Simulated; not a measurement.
# Au4Cs4, PBE: a self-consistent calculation at fixed positions

Program: an electronic-structure code (development build), plane waves with its own PAW datasets. The cell is strained, with displaced atoms. It was generated, and needn't be a real material.

## Input

Lengths are in Å, energies in eV and positions fractional. Keys for the starting density, mixing and convergence are left out.

```yaml
crystal:
  lattice:
    - [4.346256, 0.025182, -4.31527]
    - [0.015121, 8.684864, -0.035243]
    - [4.386422, -0.010061, 4.355436]
  atoms:
    - { symbol: Au, position: [0.014988, 0.000219, 0.976605] }
    - { symbol: Au, position: [0.985, 0.494586, 0.004401] }
    - { symbol: Au, position: [0.514693, 0.015001, 0.483182] }
    - { symbol: Au, position: [0.543562, 0.51826, 0.479833] }
    - { symbol: Cs, position: [0.013674, 0.227176, 0.492966] }
    - { symbol: Cs, position: [0.983961, 0.714759, 0.489645] }
    - { symbol: Cs, position: [0.455589, 0.259592, 0.018719] }
    - { symbol: Cs, position: [0.506057, 0.754258, 0.033652] }
kpoints:
  mp_grid: { grid: [3, 2, 3], shift: [0.5, 0.0, 0.0] }
magnetization:
  spin_polarized: false
scf:
  occupations: { method: fermi_dirac }
  lower_state_search: "off"
hamiltonian:
  pseudopotentials: { kind: paw }
  xc: pbe
basis:
  ecutwfc: 420
```

## Result

- Free energy: -75282.6239 eV per cell, -9410.3280 eV per atom (its zero depends on the PAW datasets)
- Energy extrapolated to zero smearing: -75282.6239 eV per cell
- Valence electrons: 112
- k-points at the start of the run: 10
- Spin: not polarised

Electrons near each atom are the smooth valence density's integral over a sphere (radii in Å: Au 1.40, Cs 1.40). The spheres may overlap, only waves up to 11 Å⁻¹ are summed, and the values aren't ionic charges.

| Atom | Electrons |
|---|---|
| Au 1 | 17.75 |
| Au 2 | 17.76 |
| Au 3 | 17.76 |
| Au 4 | 17.77 |
| Cs 5 | 6.68 |
| Cs 6 | 6.69 |
| Cs 7 | 6.69 |
| Cs 8 | 6.68 |

Long-wave Fourier components of the smooth valence density, as its integral over the cell times exp(-iG·r), in electrons:

| h k l | d, Å | Re | Im |
|---|---|---|---|
| 0 1 0 | 8.685 | -0.78 | -0.37 |
| 0 0 1 | 6.181 | -0.12 | -4.85 |
| 1 0 0 | 6.124 | 0.75 | 4.66 |
| 0 1 -1 | 5.044 | -0.69 | -4.06 |
| 0 1 1 | 5.028 | 0.72 | 2.29 |
| 1 1 0 | 5.024 | -3.98 | -7.09 |
| 1 -1 0 | 4.986 | 2.35 | -4.78 |
| 1 0 1 | 4.366 | 40.1 | -0.40 |
| 0 2 0 | 4.342 | 40.0 | -8.03 |
| 1 0 -1 | 4.335 | 38.4 | -13.0 |
| 1 1 1 | 3.906 | 0.05 | 2.31 |
| 1 -1 1 | 3.895 | 1.33 | 2.37 |
| 1 1 -1 | 3.891 | 1.26 | -2.79 |
| 1 -1 -1 | 3.866 | 0.86 | -1.63 |

This state isn't known to be the ground state.
